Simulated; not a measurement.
# Ni4Be, r2SCAN: a self-consistent calculation at fixed positions

Program: an electronic-structure code (development build), plane waves with its own PAW datasets. The cell is a known structure type with other elements put in, at an estimated volume. It was generated, and needn't be a real material.

## Input

Lengths are in Å, energies in eV and positions fractional. Keys for the starting density, mixing and convergence are left out.

```yaml
crystal:
  lattice:
    - [0.0, 0.0, 3.389518]
    - [2.733175, -2.733175, 1.694759]
    - [2.733175, 2.733175, -1.694759]
  atoms:
    - { symbol: Ni, position: [0.4, 0.8, 0.6] }
    - { symbol: Ni, position: [0.2, 0.4, 0.8] }
    - { symbol: Ni, position: [0.6, 0.2, 0.4] }
    - { symbol: Ni, position: [0.8, 0.6, 0.2] }
    - { symbol: Be, position: [0.0, 0.0, 0.0] }
kpoints:
  mp_grid: { grid: [6, 5, 5], shift: [0.5, 0.5, 0.5] }
magnetization:
  spin_polarized: false
scf:
  occupations: { method: fermi_dirac }
  lower_state_search: "off"
hamiltonian:
  pseudopotentials: { kind: paw }
  xc: r2scan
basis:
  ecutwfc: 500
```

## Result

- Free energy: -23474.9735 eV per cell, -4694.9947 eV per atom (its zero depends on the PAW datasets)
- Energy extrapolated to zero smearing: -23474.8579 eV per cell
- Valence electrons: 74
- k-points at the start of the run: 75
- Spin: not polarised

Electrons near each atom are the smooth valence density's integral over a sphere (radii in Å: Ni 1.38, Be 1.31). The spheres may overlap, only waves up to 11 Å⁻¹ are summed, and the values aren't ionic charges.

| Atom | Electrons |
|---|---|
| Ni 1 | 18.10 |
| Ni 2 | 18.10 |
| Ni 3 | 18.10 |
| Ni 4 | 18.10 |
| Be 5 | 2.20 |

Long-wave Fourier components of the smooth valence density, as its integral over the cell times exp(-iG·r), in electrons:

| h k l | d, Å | Re | Im |
|---|---|---|---|
| 0 0 1 | 3.865 | -14.1 | 0.00 |
| 0 1 0 | 3.865 | -14.1 | 0.00 |
| 1 0 0 | 2.881 | -12.8 | 0.00 |
| 1 0 -1 | 2.881 | -12.8 | 0.00 |
| 1 1 0 | 2.881 | -12.8 | 0.00 |
| 1 1 -1 | 2.881 | -12.8 | 0.00 |
| 0 1 1 | 2.733 | -12.6 | 0.00 |
| 0 1 -1 | 2.733 | -12.6 | 0.00 |
| 1 0 -2 | 1.983 | -10.4 | 0.00 |
| 1 0 1 | 1.983 | 41.5 | 0.00 |
| 1 1 1 | 1.983 | -10.4 | 0.00 |
| 1 1 -2 | 1.983 | 41.5 | 0.00 |
| 1 2 0 | 1.983 | 41.5 | 0.00 |
| 1 2 -1 | 1.983 | -10.4 | 0.00 |

This state isn't known to be the ground state.
